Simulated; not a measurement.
# SeCs2Cl6, BLYP: a self-consistent calculation at fixed positions

Program: an electronic-structure code (development build), plane waves with its own PAW datasets. The cell matches entry 1010187 of the Crystallography Open Database, at 0.995 times its volume per atom.

## Input

Lengths are in Å, energies in eV and positions fractional. Keys for the starting density, mixing and convergence are left out.

```yaml
crystal:
  lattice:
    - [0.0, 5.121342, 5.121342]
    - [5.121342, 0.0, 5.121342]
    - [5.121342, 5.121342, 0.0]
  atoms:
    - { symbol: Se, position: [0.0, 0.0, 0.0] }
    - { symbol: Cs, position: [0.25, 0.25, 0.25] }
    - { symbol: Cs, position: [0.75, 0.75, 0.75] }
    - { symbol: Cl, position: [0.765, 0.235, 0.235] }
    - { symbol: Cl, position: [0.235, 0.765, 0.235] }
    - { symbol: Cl, position: [0.235, 0.765, 0.765] }
    - { symbol: Cl, position: [0.765, 0.235, 0.765] }
    - { symbol: Cl, position: [0.235, 0.235, 0.765] }
    - { symbol: Cl, position: [0.765, 0.765, 0.235] }
kpoints:
  mp_grid: { grid: [3, 3, 3], shift: [0.0, 0.0, 0.0] }
magnetization:
  spin_polarized: false
scf:
  occupations: { method: tetrahedron }
  lower_state_search: "off"
hamiltonian:
  pseudopotentials: { kind: paw }
  xc: blyp
basis:
  ecutwfc: 420
```

## Result

- Free energy: -23376.5175 eV per cell, -2597.3908 eV per atom (its zero depends on the PAW datasets)
- Valence electrons: 76
- k-points at the start of the run: 4
- Spin: not polarised

Electrons near each atom are the smooth valence density's integral over a sphere (radii in Å: Se 1.40, Cs 1.40, Cl 1.28). The spheres may overlap, only waves up to 11 Å⁻¹ are summed, and the values aren't ionic charges.

| Atom | Electrons |
|---|---|
| Se 1 | 14.84 |
| Cs 2 | 6.69 |
| Cs 3 | 6.69 |
| Cl 4 | 6.19 |
| Cl 5 | 6.19 |
| Cl 6 | 6.19 |
| Cl 7 | 6.19 |
| Cl 8 | 6.19 |
| Cl 9 | 6.19 |

Long-wave Fourier components of the smooth valence density, as its integral over the cell times exp(-iG·r), in electrons:

| h k l | d, Å | Re | Im |
|---|---|---|---|
| 0 0 1 | 5.914 | 17.3 | 0.00 |
| 0 1 0 | 5.914 | 17.3 | 0.00 |
| 1 0 0 | 5.914 | 17.3 | 0.00 |
| 1 1 1 | 5.914 | 17.3 | 0.00 |
| 0 1 1 | 5.121 | 12.9 | 0.00 |
| 1 0 1 | 5.121 | 12.9 | 0.00 |
| 1 1 0 | 5.121 | 12.9 | 0.00 |
| 0 1 -1 | 3.621 | 11.4 | 0.00 |
| 1 0 -1 | 3.621 | 11.4 | 0.00 |
| 1 1 2 | 3.621 | 11.4 | 0.00 |
| 1 2 1 | 3.621 | 11.4 | 0.00 |
| 1 -1 0 | 3.621 | 11.4 | 0.00 |
| 2 1 1 | 3.621 | 11.4 | 0.00 |
| 0 1 2 | 3.088 | 10.1 | 0.00 |

This state isn't known to be the ground state.
